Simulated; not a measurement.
# Pr2Co2GaC, a composed functional: a self-consistent calculation at fixed positions

Program: an electronic-structure code (development build), plane waves with its own PAW datasets. The cell is a known structure type with other elements put in, then strained and with its atoms displaced. It was generated, and needn't be a real material.

## Input

Lengths are in Å, energies in eV and positions fractional. Keys for the starting density, mixing and convergence are left out.

```yaml
crystal:
  lattice:
    - [-2.02541, 3.053638, 4.443052]
    - [4.045297, 0.012358, -0.011123]
    - [2.043712, 3.188073, -4.527463]
  atoms:
    - { symbol: Pr, position: [0.188517, 0.703693, 0.828131] }
    - { symbol: Pr, position: [0.803483, 0.309273, 0.172284] }
    - { symbol: Co, position: [0.292788, 0.017889, 0.309795] }
    - { symbol: Co, position: [0.723545, 0.002789, 0.705259] }
    - { symbol: Ga, position: [0.486007, 0.495942, 0.458701] }
    - { symbol: C, position: [0.004284, 0.976651, 0.99634] }
kpoints:
  mp_grid: { grid: [4, 5, 4], shift: [0.5, 0.0, 0.0] }
magnetization:
  spin_polarized: false
scf:
  occupations: { method: fermi_dirac }
  lower_state_search: "off"
hamiltonian:
  pseudopotentials: { kind: paw }
  xc: { exchange: { b88: 0.55, rpw86: 0.45 }, correlation: lyp }
basis:
  ecutwfc: 420
```

## Result

- Free energy: -28279.2196 eV per cell, -4713.2033 eV per atom (its zero depends on the PAW datasets)
- Energy extrapolated to zero smearing: -28278.7724 eV per cell
- Valence electrons: 77
- k-points at the start of the run: 40
- Spin: not polarised

Electrons near each atom are the smooth valence density's integral over a sphere (radii in Å: Pr 1.40, Co 1.39, Ga 1.40, C 1.06). The spheres may overlap, only waves up to 11 Å⁻¹ are summed, and the values aren't ionic charges.

| Atom | Electrons |
|---|---|
| Pr 1 | 10.50 |
| Pr 2 | 10.48 |
| Co 3 | 17.14 |
| Co 4 | 17.08 |
| Ga 5 | 12.41 |
| C 6 | 3.96 |

Long-wave Fourier components of the smooth valence density, as its integral over the cell times exp(-iG·r), in electrons:

| h k l | d, Å | Re | Im |
|---|---|---|---|
| 0 0 1 | 5.186 | -8.49 | -2.39 |
| 1 0 0 | 5.056 | -7.78 | -0.58 |
| 1 0 -1 | 4.478 | 32.1 | -2.45 |
| 1 -1 -1 | 3.694 | 13.1 | 2.62 |
| 0 1 0 | 3.679 | 15.7 | -1.42 |
| 0 1 1 | 3.404 | -10.9 | 4.90 |
| 1 -1 0 | 3.385 | -5.27 | -0.81 |
| 1 0 1 | 3.120 | 1.12 | 5.67 |
| 1 -1 -2 | 2.735 | 3.89 | -5.17 |
| 1 0 -2 | 2.722 | -25.2 | 2.70 |
| 0 1 -1 | 2.714 | 10.5 | -1.83 |
| 2 -1 -1 | 2.687 | 15.2 | -0.90 |
| 1 1 0 | 2.685 | 11.7 | 1.82 |
| 2 0 -1 | 2.665 | -17.6 | 0.23 |

This state isn't known to be the ground state.
